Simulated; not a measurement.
# Sr2Ni2O4, PBE: a self-consistent calculation at fixed positions

Program: an electronic-structure code (development build), plane waves with its own PAW datasets. The cell is strained, with displaced atoms. It was generated, and needn't be a real material.

## Input

Lengths are in Å, energies in eV and positions fractional. Keys for the starting density, mixing and convergence are left out.

```yaml
crystal:
  lattice:
    - [3.705667, -0.020736, -0.008603]
    - [1.900207, -8.542203, -0.065215]
    - [0.009405, -0.02915, -4.014388]
  atoms:
    - { symbol: Sr, position: [0.414023, 0.321204, 0.726811] }
    - { symbol: Sr, position: [0.701928, 0.647785, 0.238629] }
    - { symbol: Ni, position: [0.058389, 0.885828, 0.770879] }
    - { symbol: Ni, position: [0.96805, 0.106059, 0.274919] }
    - { symbol: O, position: [0.96038, 0.109574, 0.763277] }
    - { symbol: O, position: [0.014808, 0.913375, 0.276844] }
    - { symbol: O, position: [0.193182, 0.663118, 0.747299] }
    - { symbol: O, position: [0.816202, 0.362965, 0.261072] }
kpoints:
  mp_grid: { grid: [5, 2, 5], shift: [0.0, 0.0, 0.5] }
magnetization:
  spin_polarized: false
scf:
  occupations: { method: fermi_dirac }
  lower_state_search: "off"
hamiltonian:
  pseudopotentials: { kind: paw }
  xc: pbe
basis:
  ecutwfc: 420
```

## Result

- Free energy: -21040.6366 eV per cell, -2630.0796 eV per atom (its zero depends on the PAW datasets)
- Energy extrapolated to zero smearing: -21040.5297 eV per cell
- Valence electrons: 80
- k-points at the start of the run: 26
- Spin: not polarised

Electrons near each atom are the smooth valence density's integral over a sphere (radii in Å: Sr 1.40, Ni 1.38, O 0.95). The spheres may overlap, only waves up to 11 Å⁻¹ are summed, and the values aren't ionic charges.

| Atom | Electrons |
|---|---|
| Sr 1 | 8.08 |
| Sr 2 | 8.03 |
| Ni 3 | 17.94 |
| Ni 4 | 18.39 |
| O 5 | 5.65 |
| O 6 | 5.73 |
| O 7 | 5.59 |
| O 8 | 5.58 |

Long-wave Fourier components of the smooth valence density, as its integral over the cell times exp(-iG·r), in electrons:

| h k l | d, Å | Re | Im |
|---|---|---|---|
| 0 1 0 | 8.531 | 20.1 | -0.36 |
| 0 2 0 | 4.265 | -0.02 | -0.82 |
| 0 0 1 | 4.014 | -1.72 | 0.11 |
| 0 1 1 | 3.652 | -11.7 | 4.13 |
| 1 1 0 | 3.629 | 37.0 | -1.04 |
| 1 0 0 | 3.613 | 34.7 | 0.87 |
| 0 1 -1 | 3.612 | 11.0 | 2.36 |
| 1 2 0 | 3.120 | 17.1 | -0.55 |
| 1 -1 0 | 3.089 | 21.0 | -5.42 |
| 0 2 1 | 2.944 | -17.4 | -3.78 |
| 0 2 -1 | 2.902 | 17.0 | 7.09 |
| 0 3 0 | 2.844 | 1.44 | -0.03 |
| 1 1 1 | 2.702 | -21.7 | 3.92 |
| 1 0 1 | 2.687 | 18.9 | -3.51 |

This state isn't known to be the ground state.
